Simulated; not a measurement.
# Ni2Sn2U2, PBE +U with spin-orbit coupling: a self-consistent calculation at fixed positions

Program: an electronic-structure code (development build), plane waves with its own PAW datasets. The cell matches entry 1539436 of the Crystallography Open Database, at 1.035 times its volume per atom.

## Input

Lengths are in Å, energies in eV and positions fractional. Keys for the starting density, mixing and convergence are left out.

```yaml
crystal:
  lattice:
    - [3.2321922, 6.46438439, 3.2321922]
    - [3.2321922, 0.0, 3.2321922]
    - [-3.2321922, 0.0, 3.2321922]
  atoms:
    - { symbol: Ni, position: [0.25, 0.25, 0.0], spin: 2, spin_axis: [0.01457, 0.38745, 0.92177] }
    - { symbol: Ni, position: [0.75, 0.25, 0.5], spin: 2, spin_axis: [-0.20604, 0.65278, 0.72899] }
    - { symbol: Sn, position: [0.0, 0.5, 0.5] }
    - { symbol: Sn, position: [0.5, 0.5, 0.0] }
    - { symbol: U, position: [0.0, 0.0, 0.0], spin: 2, spin_axis: [-0.72479, 0.08667, 0.6835] }
    - { symbol: U, position: [0.5, 0.0, 0.5], spin: 2, spin_axis: [-0.10723, -0.9393, -0.3259] }
kpoints:
  mp_grid: { grid: [3, 5, 4], shift: [0.5, 0.0, 0.5] }
magnetization:
  noncollinear: true
  spin_orbit: true
scf:
  occupations: { method: fermi_dirac }
hamiltonian:
  pseudopotentials: { kind: paw_fr }
  xc: pbe
  hubbard:
    projectors: all-electron-ortho-atomic
    sites:
      - { species: Ni, l: d, u_eff: 6.8 }
      - { species: U, l: f, u_eff: 6.16 }
basis:
  ecutwfc: 420
```

## Result

- Free energy: -52075.6236 eV per cell, -8679.2706 eV per atom (its zero depends on the PAW datasets)
- Energy extrapolated to zero smearing: -52075.6118 eV per cell
- Valence electrons: 92
- k-points at the start of the run: 60
- Spin: spinor wavefunctions
- Total spin moment of the cell: about (0.0, 0.4, 0.5) μB

Electrons near each atom are the smooth valence density's integral over a sphere (radii in Å: Ni 1.38, Sn 1.40, U 1.40). The spheres may overlap, only waves up to 11 Å⁻¹ are summed, and the values aren't ionic charges. The spin moments are the program's own, under a smooth weight round each atom that overlaps its neighbours', so an atom can show some of a neighbour's spin and they needn't add up to the total.

| Atom | Electrons | Spin moment (x, y, z), μB |
|---|---|---|
| Ni 1 | 17.90 | 0.00, 0.00, 0.00 |
| Ni 2 | 17.90 | 0.00, 0.00, 0.00 |
| Sn 3 | 12.42 | 0.00, 0.00, 0.00 |
| Sn 4 | 12.42 | 0.00, 0.00, 0.00 |
| U 5 | 10.72 | -0.19, 0.19, 0.20 |
| U 6 | 10.72 | 0.17, 0.15, 0.19 |

Eigenvalues of the Hubbard occupation matrices (spin and orbital together):

- Ni 1 3d: 0.90 0.90 0.90 0.90 0.90 0.90 0.92 0.92 0.92 0.92
- Ni 2 3d: 0.90 0.90 0.90 0.90 0.90 0.91 0.92 0.92 0.92 0.92
- U 5 5f: 0.01 0.01 0.01 0.01 0.02 0.02 0.02 0.02 0.02 0.02 0.02 0.03 0.99 0.99
- U 6 5f: 0.01 0.01 0.01 0.02 0.02 0.02 0.02 0.02 0.02 0.02 0.02 0.03 0.99 0.99

Long-wave Fourier components of the smooth valence density, as the integral over the cell of the density times exp(-iG·r), in electrons:

| h k l | d, Å | Re | Im |
|---|---|---|---|
| 1 0 -1 | 3.732 | -4.77 | -30.1 |
| 0 1 0 | 3.732 | -4.77 | -30.1 |
| 1 0 1 | 3.732 | -4.78 | -30.1 |
| 2 1 0 | 3.732 | -4.78 | 30.1 |
| 1 1 1 | 3.232 | 0.88 | 0.00 |
| 1 1 -1 | 3.232 | 0.88 | 0.00 |
| 2 0 0 | 3.232 | 0.89 | -0.01 |
| 0 0 2 | 2.285 | 41.6 | 0.00 |
| 2 2 0 | 2.285 | 41.6 | 0.00 |
| 1 -1 1 | 2.285 | 41.6 | 0.00 |
| 1 -1 -1 | 2.285 | 41.7 | 0.00 |
| 3 1 1 | 2.285 | 41.6 | 0.00 |
| 3 1 -1 | 2.285 | 41.6 | 0.00 |
| 1 0 2 | 2.155 | -0.02 | 0.00 |

This state isn't known to be the ground state. An open f shell has many self-consistent states, and a run often ends in a higher one.
